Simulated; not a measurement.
# YNaS2, r2SCAN: a self-consistent calculation at fixed positions

Program: an electronic-structure code (development build), plane waves with its own PAW datasets. The cell is strained, with displaced atoms. It was generated, and needn't be a real material.

## Input

Lengths are in Å, energies in eV and positions fractional. Keys for the starting density, mixing and convergence are left out.

```yaml
crystal:
  lattice:
    - [3.975324, -0.021353, 0.041896]
    - [-2.006154, 3.519236, -0.025759]
    - [-1.92377, 1.170907, 6.683736]
  atoms:
    - { symbol: "Y", position: [0.512409, 0.639997, 0.464258] }
    - { symbol: Na, position: [0.051167, 0.051326, 0.986025] }
    - { symbol: S, position: [0.239657, 0.763007, 0.718326] }
    - { symbol: S, position: [0.767823, 0.199097, 0.246294] }
kpoints:
  mp_grid: { grid: [5, 5, 3], shift: [0.0, 0.0, 0.0] }
magnetization:
  spin_polarized: false
scf:
  occupations: { method: fermi_dirac }
  lower_state_search: "off"
hamiltonian:
  pseudopotentials: { kind: paw }
  xc: r2scan
basis:
  ecutwfc: 500
```

## Result

- Free energy: -7167.3159 eV per cell, -1791.8290 eV per atom (its zero depends on the PAW datasets)
- Energy extrapolated to zero smearing: -7167.3159 eV per cell
- Valence electrons: 32
- k-points at the start of the run: 38
- Spin: not polarised

Electrons near each atom are the smooth valence density's integral over a sphere (radii in Å: Y 1.40, Na 1.40, S 1.32). The spheres may overlap, only waves up to 11 Å⁻¹ are summed, and the values aren't ionic charges.

| Atom | Electrons |
|---|---|
| Y 1 | 9.00 |
| Na 2 | 8.27 |
| S 3 | 5.38 |
| S 4 | 5.56 |

Long-wave Fourier components of the smooth valence density, as the integral over the cell of the density times exp(-iG·r), in electrons:

| h k l | d, Å | Re | Im |
|---|---|---|---|
| 0 0 1 | 6.705 | -1.55 | -1.32 |
| 0 1 0 | 3.458 | 4.21 | 2.58 |
| 1 -1 -1 | 3.412 | 0.67 | -3.58 |
| 1 0 0 | 3.403 | 1.26 | -1.74 |
| 0 0 2 | 3.353 | 5.95 | 2.37 |
| 0 1 1 | 3.310 | 5.19 | -6.68 |
| 1 -1 0 | 3.304 | 4.94 | 5.11 |
| 1 0 -1 | 3.240 | 5.62 | -3.62 |
| 0 1 -1 | 2.881 | 13.0 | -6.93 |
| 1 0 1 | 2.863 | 16.2 | -0.34 |
| 1 -1 -2 | 2.833 | 15.5 | -1.21 |
| 1 -1 1 | 2.655 | 5.59 | -3.41 |
| 0 1 2 | 2.641 | 2.06 | 1.04 |
| 1 0 -2 | 2.594 | 2.17 | -0.93 |

This state isn't known to be the ground state.
